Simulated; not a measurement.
# Ga3Mg3La3, revPBE: a self-consistent calculation at fixed positions

Program: an electronic-structure code (development build), plane waves with its own PAW datasets. The cell is a known structure type with other elements put in, at an estimated volume, with no exact symmetry. It was generated, and needn't be a real material.

## Input

Lengths are in Å, energies in eV and positions fractional. Keys for the starting density, mixing and convergence are left out.

```yaml
crystal:
  lattice:
    - [7.67234585, 0.03538579, -0.01034185]
    - [-3.80552736, 6.6272483, -0.02180514]
    - [-0.0062527, -0.0188324, 4.62893114]
  atoms:
    - { symbol: Ga, position: [0.30182, 0.659296, 0.472909] }
    - { symbol: Ga, position: [0.688681, 0.330283, 0.459052] }
    - { symbol: Ga, position: [0.016543, 0.015436, 0.993958] }
    - { symbol: Mg, position: [0.276233, 0.013393, 0.534272] }
    - { symbol: Mg, position: [0.763126, 0.768826, 0.504725] }
    - { symbol: Mg, position: [0.982296, 0.24484, 0.490061] }
    - { symbol: La, position: [0.588792, 0.027117, 0.983] }
    - { symbol: La, position: [0.438747, 0.42327, 0.014273] }
    - { symbol: La, position: [0.009157, 0.565465, 0.024823] }
kpoints:
  mp_grid: { grid: [3, 3, 4], shift: [0.5, 0.0, 0.0] }
magnetization:
  spin_polarized: false
scf:
  occupations: { method: gaussian, width: 0.2036 }
  lower_state_search: "off"
hamiltonian:
  pseudopotentials: { kind: paw }
  xc: revpbe
basis:
  ecutwfc: 420
```

## Result

- Free energy: -35912.9493 eV per cell, -3990.3277 eV per atom (its zero depends on the PAW datasets)
- Energy extrapolated to zero smearing: -35912.9197 eV per cell
- Valence electrons: 102
- k-points at the start of the run: 19
- Spin: not polarised

Electrons near each atom are the smooth valence density's integral over a sphere (radii in Å: Ga 1.40, Mg 1.40, La 1.40). The spheres may overlap, only waves up to 11 Å⁻¹ are summed, and the values aren't ionic charges.

| Atom | Electrons |
|---|---|
| Ga 1 | 12.03 |
| Ga 2 | 12.12 |
| Ga 3 | 11.91 |
| Mg 4 | 8.91 |
| Mg 5 | 8.83 |
| Mg 6 | 8.98 |
| La 7 | 8.21 |
| La 8 | 8.19 |
| La 9 | 8.23 |

Long-wave Fourier components of the smooth valence density, as its integral over the cell times exp(-iG·r), in electrons:

| h k l | d, Å | Re | Im |
|---|---|---|---|
| 1 0 0 | 6.671 | 5.09 | 0.46 |
| 0 1 0 | 6.645 | 2.96 | -4.42 |
| 1 -1 0 | 6.618 | -3.04 | -0.27 |
| 0 0 1 | 4.629 | -14.9 | -3.75 |
| 1 1 0 | 3.852 | 16.3 | -3.94 |
| 2 -1 0 | 3.836 | 13.6 | 9.00 |
| 1 -2 0 | 3.821 | 18.0 | -7.55 |
| 1 0 -1 | 3.814 | 3.91 | -1.54 |
| 0 1 -1 | 3.813 | 8.31 | -7.61 |
| 1 -1 1 | 3.796 | 12.3 | 1.99 |
| 1 0 1 | 3.792 | 7.37 | -1.00 |
| 1 -1 -1 | 3.790 | 10.5 | -4.11 |
| 0 1 1 | 3.784 | 5.97 | 4.67 |
| 2 0 0 | 3.336 | -2.27 | 0.87 |

This state isn't known to be the ground state.
